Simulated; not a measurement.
# Re4O12, r2SCAN: a self-consistent calculation at fixed positions

Program: an electronic-structure code (development build), plane waves with its own PAW datasets. The cell matches entry 1530718 of the Crystallography Open Database, at 0.996 times its volume per atom.

## Input

Lengths are in Å, energies in eV and positions fractional. Keys for the starting density, mixing and convergence are left out.

```yaml
crystal:
  lattice:
    - [-3.70032366, 3.70032366, 3.70032366]
    - [3.70032366, -3.70032366, 3.70032366]
    - [3.70032366, 3.70032366, -3.70032366]
  atoms:
    - { symbol: Re, position: [0.5, 0.5, 0.5] }
    - { symbol: Re, position: [0.0, 0.0, 0.5] }
    - { symbol: Re, position: [0.5, 0.0, 0.0] }
    - { symbol: Re, position: [0.0, 0.5, 0.0] }
    - { symbol: O, position: [0.4991, 0.2265, 0.2726] }
    - { symbol: O, position: [0.9539, 0.2265, 0.7274] }
    - { symbol: O, position: [0.5009, 0.7735, 0.7274] }
    - { symbol: O, position: [0.0461, 0.7735, 0.2726] }
    - { symbol: O, position: [0.2726, 0.4991, 0.2265] }
    - { symbol: O, position: [0.7274, 0.9539, 0.2265] }
    - { symbol: O, position: [0.7274, 0.5009, 0.7735] }
    - { symbol: O, position: [0.2726, 0.0461, 0.7735] }
    - { symbol: O, position: [0.2265, 0.2726, 0.4991] }
    - { symbol: O, position: [0.2265, 0.7274, 0.9539] }
    - { symbol: O, position: [0.7735, 0.7274, 0.5009] }
    - { symbol: O, position: [0.7735, 0.2726, 0.0461] }
kpoints:
  mp_grid: { grid: [4, 4, 4], shift: [0.0, 0.0, 0.0] }
magnetization:
  spin_polarized: false
scf:
  occupations: { method: fermi_dirac }
  lower_state_search: "off"
hamiltonian:
  pseudopotentials: { kind: paw }
  xc: r2scan
basis:
  ecutwfc: 500
```

## Result

- Free energy: -50343.2353 eV per cell, -3146.4522 eV per atom (its zero depends on the PAW datasets)
- Energy extrapolated to zero smearing: -50343.1594 eV per cell
- Valence electrons: 132
- k-points at the start of the run: 8
- Spin: not polarised

Electrons near each atom are the smooth valence density's integral over a sphere (radii in Å: Re 1.40, O 0.95). The spheres may overlap, only waves up to 11 Å⁻¹ are summed, and the values aren't ionic charges.

| Atom | Electrons |
|---|---|
| Re 1 | 15.06 |
| Re 2 | 15.06 |
| Re 3 | 15.06 |
| Re 4 | 15.06 |
| O 5 | 5.85 |
| O 6 | 5.85 |
| O 7 | 5.85 |
| O 8 | 5.85 |
| O 9 | 5.85 |
| O 10 | 5.85 |
| O 11 | 5.85 |
| O 12 | 5.85 |
| O 13 | 5.85 |
| O 14 | 5.85 |
| O 15 | 5.85 |
| O 16 | 5.85 |

Long-wave Fourier components of the smooth valence density, as the integral over the cell of the density times exp(-iG·r), in electrons:

| h k l | d, Å | Re | Im |
|---|---|---|---|
| 0 0 1 | 5.233 | -0.34 | 0.00 |
| 0 1 0 | 5.233 | -0.34 | 0.00 |
| 0 1 -1 | 5.233 | -0.34 | 0.00 |
| 1 0 0 | 5.233 | -0.34 | 0.00 |
| 1 0 -1 | 5.233 | -0.34 | 0.00 |
| 1 -1 0 | 5.233 | -0.34 | 0.00 |
| 1 1 -1 | 3.700 | -56.2 | 0.00 |
| 1 -1 1 | 3.700 | -56.2 | 0.00 |
| 1 -1 -1 | 3.700 | -56.2 | 0.00 |
| 0 1 1 | 3.021 | -0.49 | 0.00 |
| 0 1 -2 | 3.021 | -0.49 | 0.00 |
| 0 2 -1 | 3.021 | -0.49 | 0.00 |
| 1 0 1 | 3.021 | -0.49 | 0.00 |
| 1 0 -2 | 3.021 | -0.49 | 0.00 |

This state isn't known to be the ground state.
